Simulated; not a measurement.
# Hg2Yb2, PBE0: a self-consistent calculation at fixed positions

Program: an electronic-structure code (development build), plane waves with its own PAW datasets. The cell is strained, with displaced atoms. It was generated, and needn't be a real material.

## Input

Lengths are in Å, energies in eV and positions fractional. Keys for the starting density, mixing and convergence are left out.

```yaml
crystal:
  lattice:
    - [3.57149, -0.031168, -3.667703]
    - [-0.02344, 3.535793, 0.007728]
    - [3.697967, -0.015711, 3.794179]
  atoms:
    - { symbol: Hg, position: [0.005066, 0.969163, 0.010551], spin: 0.0 }
    - { symbol: Hg, position: [0.515634, 0.109498, 0.464869], spin: 0.0 }
    - { symbol: Yb, position: [0.086095, 0.443448, 0.476053], spin: 1.0 }
    - { symbol: Yb, position: [0.403895, 0.52735, 0.04932], spin: 1.0 }
kpoints:
  mp_grid: { grid: [2, 3, 2], shift: [0, 0, 0] }
magnetization:
  spin_polarized: true
scf:
  occupations: { method: gaussian, width: 0.0136 }
hamiltonian:
  pseudopotentials: { kind: paw }
  xc: pbe0
basis:
  ecutwfc: 420
```

## Result

The hybrid ran on the mesh above. Its free energy and density were then corrected to a 4×5×4 mesh, by adding the change that a PBE run showed between the two meshes.

- Free energy: -55209.9874 eV per cell, -13802.4969 eV per atom (its zero depends on the PAW datasets)
- Valence electrons: 88
- k-points at the start of the run: 8
- Spin: collinear
- Total spin moment of the cell: about 0.0 μB

Electrons near each atom are the smooth valence density's integral over a sphere (radii in Å: Hg 1.40, Yb 1.40). The spheres may overlap, only waves up to 11 Å⁻¹ are summed, and the values aren't ionic charges. The spin moments are the program's own, from other spheres that don't overlap.

| Atom | Electrons | Spin moment, μB |
|---|---|---|
| Hg 1 | 18.79 | 0.01 |
| Hg 2 | 18.83 | 0.00 |
| Yb 3 | 22.34 | 0.01 |
| Yb 4 | 22.38 | 0.02 |

Long-wave Fourier components of the smooth valence density, as the integral over the cell of the density times exp(-iG·r), in electrons:

| h k l | d, Å | Re | Im |
|---|---|---|---|
| 0 0 1 | 5.296 | -0.37 | -14.3 |
| 1 0 0 | 5.117 | 0.78 | -21.3 |
| 1 0 -1 | 3.729 | 3.04 | -6.94 |
| 1 0 1 | 3.633 | -5.77 | 2.01 |
| 0 1 0 | 3.535 | -9.85 | -9.46 |
| 0 1 -1 | 2.949 | 4.20 | 14.0 |
| 0 1 1 | 2.932 | 1.03 | 22.6 |
| 1 -1 0 | 2.926 | 3.24 | 14.4 |
| 1 1 0 | 2.892 | 2.19 | 20.2 |
| 0 0 2 | 2.648 | 47.9 | -1.06 |
| 1 -1 -1 | 2.572 | 35.1 | 2.47 |
| 1 1 -1 | 2.560 | 41.2 | -1.48 |
| 2 0 0 | 2.559 | 33.3 | -2.00 |
| 1 -1 1 | 2.551 | 41.7 | 1.25 |

This state isn't known to be the ground state. The atoms' spin moments are those before the correction to the finer mesh.
